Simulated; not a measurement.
# Cu2TmGe2, a composed functional: a self-consistent calculation at fixed positions

Program: an electronic-structure code (development build), plane waves with its own PAW datasets. The cell is a slab in vacuum. It was generated, and needn't be a real material.

## Input

Lengths are in Å, energies in eV and positions fractional. Keys for the starting density, mixing and convergence are left out.

```yaml
crystal:
  lattice:
    - [4.038606, 0.0, 0.0]
    - [2.031024, 5.613518, 0.0]
    - [0.0, 0.0, 11.049043]
  atoms:
    - { symbol: Cu, position: [0.338109, 0.313131, 0.079636], spin: -1.31 }
    - { symbol: Cu, position: [0.548482, 0.892646, 0.164249], spin: 0.0 }
    - { symbol: Tm, position: [0.888998, 0.246268, 0.294471], spin: -5.0 }
    - { symbol: Ge, position: [0.197828, 0.656017, 0.222452] }
    - { symbol: Ge, position: [0.759612, 0.528092, 0.042303] }
kpoints:
  mp_grid: { grid: [5, 3, 1], shift: [0.5, 0.5, 0.0] }
magnetization:
  spin_polarized: true
scf:
  occupations: { method: fermi_dirac }
  lower_state_search: "off"
hamiltonian:
  pseudopotentials: { kind: paw }
  xc: { exchange: slater, correlation: lyp }
basis:
  ecutwfc: 420
```

## Result

- Free energy: -33997.3890 eV per cell, -6799.4778 eV per atom (its zero depends on the PAW datasets)
- Valence electrons: 89
- Spin: collinear
- Total spin moment of the cell: about -1.2 μB

Electrons near each atom are the smooth valence density's integral over a sphere (radii in Å: Cu 1.40, Tm 1.40, Ge 1.40). The spheres may overlap, only waves up to 11 Å⁻¹ are summed, and the values aren't ionic charges. The spin moments are the program's own, from other spheres that don't overlap.

| Atom | Electrons | Spin moment, μB |
|---|---|---|
| Cu 1 | 18.60 | 0.00 |
| Cu 2 | 18.54 | 0.00 |
| Tm 3 | 20.78 | -1.25 |
| Ge 4 | 12.87 | 0.00 |
| Ge 5 | 12.86 | 0.00 |

Long-wave Fourier components of the smooth valence density, as the integral over the cell of the density times exp(-iG·r), in electrons:

| h k l | d, Å | Re | Im |
|---|---|---|---|
| 0 0 1 | 11.049 | 35.3 | -63.0 |
| 0 1 0 | 5.614 | -11.6 | -12.7 |
| 0 0 2 | 5.524 | -17.0 | -29.8 |
| 0 1 1 | 5.005 | -18.2 | 1.58 |
| 0 1 -1 | 5.005 | -4.75 | -0.35 |
| 0 1 2 | 3.938 | -3.39 | -2.42 |
| 0 1 -2 | 3.938 | -23.0 | -6.30 |
| 1 1 0 | 3.803 | -8.40 | -7.93 |
| 1 0 0 | 3.798 | -5.88 | 3.02 |
| 0 0 3 | 3.683 | 0.48 | -2.91 |
| 1 1 1 | 3.596 | -25.4 | 3.53 |
| 1 1 -1 | 3.596 | -14.2 | 2.98 |
| 1 0 1 | 3.591 | -16.0 | -3.24 |
| 1 0 -1 | 3.591 | -18.3 | -4.33 |

This state isn't known to be the ground state. An open f shell has many self-consistent states, and a run often ends in a higher one.
